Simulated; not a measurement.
# KO8AuS2, a composed functional: a self-consistent calculation at fixed positions

Program: an electronic-structure code (development build), plane waves with its own PAW datasets. The cell is a known structure type with other elements put in, at an estimated volume, with no exact symmetry. It was generated, and needn't be a real material.

## Input

Lengths are in Å, energies in eV and positions fractional. Keys for the starting density, mixing and convergence are left out.

```yaml
crystal:
  lattice:
    - [0.03503756, 5.16600366, 0.08020268]
    - [5.10865562, -2.54684589, -0.11219676]
    - [3.21823466, -0.07949417, -6.50066993]
  atoms:
    - { symbol: K, position: [0.513026, 0.992457, 0.500891] }
    - { symbol: O, position: [0.675226, 0.359511, 0.073688] }
    - { symbol: O, position: [0.327796, 0.641742, 0.924398] }
    - { symbol: Au, position: [0.002381, 0.994628, 0.01308] }
    - { symbol: O, position: [0.368323, 0.237803, 0.785059] }
    - { symbol: O, position: [0.133608, 0.758352, 0.202862] }
    - { symbol: O, position: [0.625412, 0.757799, 0.213254] }
    - { symbol: O, position: [0.851342, 0.230757, 0.799102] }
    - { symbol: S, position: [0.702371, 0.427358, 0.835138] }
    - { symbol: S, position: [0.299398, 0.60351, 0.159309] }
    - { symbol: O, position: [0.865919, 0.718539, 0.672063] }
    - { symbol: O, position: [0.169221, 0.291589, 0.33624] }
kpoints:
  mp_grid: { grid: [4, 4, 3], shift: [0.5, 0.5, 0.5] }
magnetization:
  spin_polarized: false
scf:
  occupations: { method: gaussian, width: 0.0587 }
  lower_state_search: "off"
hamiltonian:
  pseudopotentials: { kind: paw }
  xc: { exchange: r2scan, correlation: pbesol }
basis:
  ecutwfc: 500
```

## Result

- Free energy: -21091.0328 eV per cell, -1757.5861 eV per atom (its zero depends on the PAW datasets)
- Energy extrapolated to zero smearing: -21091.0328 eV per cell
- Valence electrons: 88
- k-points at the start of the run: 24
- Spin: not polarised

Electrons near each atom are the smooth valence density's integral over a sphere (radii in Å: K 1.40, O 0.95, Au 1.40, S 1.32). The spheres may overlap, only waves up to 11 Å⁻¹ are summed, and the values aren't ionic charges.

| Atom | Electrons |
|---|---|
| K 1 | 7.80 |
| O 2 | 5.74 |
| O 3 | 5.71 |
| Au 4 | 18.33 |
| O 5 | 5.70 |
| O 6 | 5.95 |
| O 7 | 5.81 |
| O 8 | 5.75 |
| S 9 | 8.09 |
| S 10 | 8.05 |
| O 11 | 5.97 |
| O 12 | 5.83 |

Long-wave Fourier components of the smooth valence density, as its integral over the cell times exp(-iG·r), in electrons:

| h k l | d, Å | Re | Im |
|---|---|---|---|
| 0 0 1 | 6.452 | 24.4 | -1.02 |
| 0 1 1 | 4.935 | 11.7 | -0.05 |
| 0 1 0 | 4.561 | 7.67 | 1.45 |
| 1 0 0 | 4.546 | 6.61 | -0.13 |
| 1 -1 0 | 4.443 | 8.81 | -0.53 |
| 1 -1 -1 | 4.179 | 3.44 | -0.12 |
| 1 0 1 | 4.124 | 3.60 | -0.65 |
| 0 1 2 | 3.490 | 30.9 | -2.39 |
| 1 0 -1 | 3.409 | 18.7 | 0.48 |
| 1 -1 1 | 3.296 | 16.9 | -2.38 |
| 0 0 2 | 3.226 | 0.03 | -1.79 |
| 0 1 -1 | 3.114 | -7.68 | 1.13 |
| 1 -1 -2 | 2.989 | 10.9 | 1.87 |
| 1 0 2 | 2.921 | 10.4 | -2.26 |

This state isn't known to be the ground state.
